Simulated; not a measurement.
# CdSm, a composed functional: a self-consistent calculation at fixed positions

Program: an electronic-structure code (development build), plane waves with its own PAW datasets. The cell is a crystal's, with a point defect. It was generated, and needn't be a real material.

## Input

Lengths are in Å, energies in eV and positions fractional. Keys for the starting density, mixing and convergence are left out.

```yaml
crystal:
  lattice:
    - [3.743307, 0.118643, -0.021262]
    - [0.118643, 3.784627, 0.128135]
    - [-0.021262, 0.128135, 3.862369]
  atoms:
    - { symbol: Cd, position: [0.492811, 0.496437, 0.488963] }
    - { symbol: Sm, position: [0.97977, 0.004443, 0.988262] }
kpoints:
  mp_grid: { grid: [5, 5, 5], shift: [0.5, 0.0, 0.5] }
magnetization:
  spin_polarized: false
scf:
  occupations: { method: fermi_dirac, width: 0.0233 }
  lower_state_search: "off"
hamiltonian:
  pseudopotentials: { kind: paw }
  xc: { exchange: rpbe, correlation: lyp }
basis:
  ecutwfc: 420
```

## Result

- Free energy: -16503.2530 eV per cell, -8251.6265 eV per atom (its zero depends on the PAW datasets)
- Energy extrapolated to zero smearing: -16503.2447 eV per cell
- Valence electrons: 36
- k-points at the start of the run: 63
- Spin: not polarised

Electrons near each atom are the smooth valence density's integral over a sphere (radii in Å: Cd 1.40, Sm 1.40). The spheres may overlap, only waves up to 11 Å⁻¹ are summed, and the values aren't ionic charges.

| Atom | Electrons |
|---|---|
| Cd 1 | 18.87 |
| Sm 2 | 13.73 |

Long-wave Fourier components of the smooth valence density, as its integral over the cell times exp(-iG·r), in electrons:

| h k l | d, Å | Re | Im |
|---|---|---|---|
| 0 0 1 | 3.856 | -4.91 | -0.29 |
| 0 1 0 | 3.773 | -4.93 | -0.64 |
| 1 0 0 | 3.737 | -5.00 | 0.63 |
| 0 1 1 | 2.792 | 20.8 | 1.54 |
| 1 1 0 | 2.744 | 20.5 | 1.64 |
| 1 0 -1 | 2.703 | 20.2 | 0.12 |
| 1 0 1 | 2.664 | 19.7 | 2.93 |
| 0 1 -1 | 2.610 | 19.6 | -1.33 |
| 1 -1 0 | 2.575 | 19.3 | 1.42 |
| 1 1 1 | 2.277 | -4.19 | -0.34 |
| 1 -1 -1 | 2.199 | -4.12 | 0.97 |
| 1 1 -1 | 2.196 | -4.11 | 0.17 |
| 1 -1 1 | 2.088 | -4.13 | 0.39 |
| 0 0 2 | 1.928 | 13.4 | 1.92 |

A later search on this cell and these settings reached a state 3.2 meV per atom lower, so the state above isn't the ground state.
